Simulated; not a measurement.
# O6Cl2Co2Sr4, PBE: a self-consistent calculation at fixed positions

Program: an electronic-structure code (development build), plane waves with its own PAW datasets. The cell is strained, with displaced atoms. It was generated, and needn't be a real material.

## Input

Lengths are in Å, energies in eV and positions fractional. Keys for the starting density, mixing and convergence are left out.

```yaml
crystal:
  lattice:
    - [3.922012, -0.065703, -0.010574]
    - [-0.065703, 3.912573, -0.030137]
    - [-0.038714, -0.110345, 14.405175]
  atoms:
    - { symbol: O, position: [0.271444, 0.728759, 0.221168] }
    - { symbol: O, position: [0.73479, 0.234971, 0.23354] }
    - { symbol: O, position: [0.724232, 0.267495, 0.77395] }
    - { symbol: O, position: [0.229073, 0.75638, 0.775803] }
    - { symbol: Cl, position: [0.277677, 0.275497, 0.42145] }
    - { symbol: Cl, position: [0.767957, 0.79834, 0.588646] }
    - { symbol: Co, position: [0.287573, 0.208518, 0.19925] }
    - { symbol: Co, position: [0.784889, 0.760399, 0.797321] }
    - { symbol: Sr, position: [0.751784, 0.72093, 0.094663] }
    - { symbol: Sr, position: [0.249266, 0.25133, 0.90148] }
    - { symbol: O, position: [0.275644, 0.21522, 0.073055] }
    - { symbol: O, position: [0.713198, 0.742078, 0.931454] }
    - { symbol: Sr, position: [0.761325, 0.754531, 0.335309] }
    - { symbol: Sr, position: [0.238543, 0.259281, 0.657755] }
kpoints:
  mp_grid: { grid: [5, 5, 2], shift: [0.5, 0.5, 0.0] }
magnetization:
  spin_polarized: false
scf:
  occupations: { method: fermi_dirac }
  lower_state_search: "off"
hamiltonian:
  pseudopotentials: { kind: paw }
  xc: pbe
basis:
  ecutwfc: 420
```

## Result

- Free energy: -30006.3814 eV per cell, -2143.3130 eV per atom (its zero depends on the PAW datasets)
- Energy extrapolated to zero smearing: -30006.3109 eV per cell
- Valence electrons: 124
- k-points at the start of the run: 26
- Spin: not polarised

Electrons near each atom are the smooth valence density's integral over a sphere (radii in Å: O 0.95, Cl 1.28, Co 1.39, Sr 1.40). The spheres may overlap, only waves up to 11 Å⁻¹ are summed, and the values aren't ionic charges.

| Atom | Electrons |
|---|---|
| O 1 | 5.66 |
| O 2 | 5.67 |
| O 3 | 5.63 |
| O 4 | 5.69 |
| Cl 5 | 6.25 |
| Cl 6 | 6.29 |
| Co 7 | 17.46 |
| Co 8 | 17.30 |
| Sr 9 | 8.12 |
| Sr 10 | 8.10 |
| O 11 | 5.63 |
| O 12 | 5.59 |
| Sr 13 | 8.12 |
| Sr 14 | 8.10 |

Long-wave Fourier components of the smooth valence density, as its integral over the cell times exp(-iG·r), in electrons:

| h k l | d, Å | Re | Im |
|---|---|---|---|
| 0 0 1 | 14.404 | 18.2 | 0.28 |
| 0 0 2 | 7.202 | -36.0 | -0.99 |
| 0 0 3 | 4.801 | -20.0 | 0.04 |
| 1 0 0 | 3.920 | -2.92 | 0.06 |
| 0 1 0 | 3.911 | 4.13 | 0.33 |
| 0 1 -1 | 3.789 | 18.5 | 3.00 |
| 1 0 -1 | 3.788 | 15.3 | -7.71 |
| 1 0 1 | 3.777 | -19.8 | 7.12 |
| 0 1 1 | 3.759 | -17.2 | -1.03 |
| 0 0 4 | 3.601 | 3.42 | -0.43 |
| 0 1 -2 | 3.459 | 11.9 | 2.09 |
| 1 0 -2 | 3.452 | 14.9 | -3.52 |
| 1 0 2 | 3.435 | -15.7 | 1.37 |
| 0 1 2 | 3.414 | -17.1 | -3.82 |

This state isn't known to be the ground state.
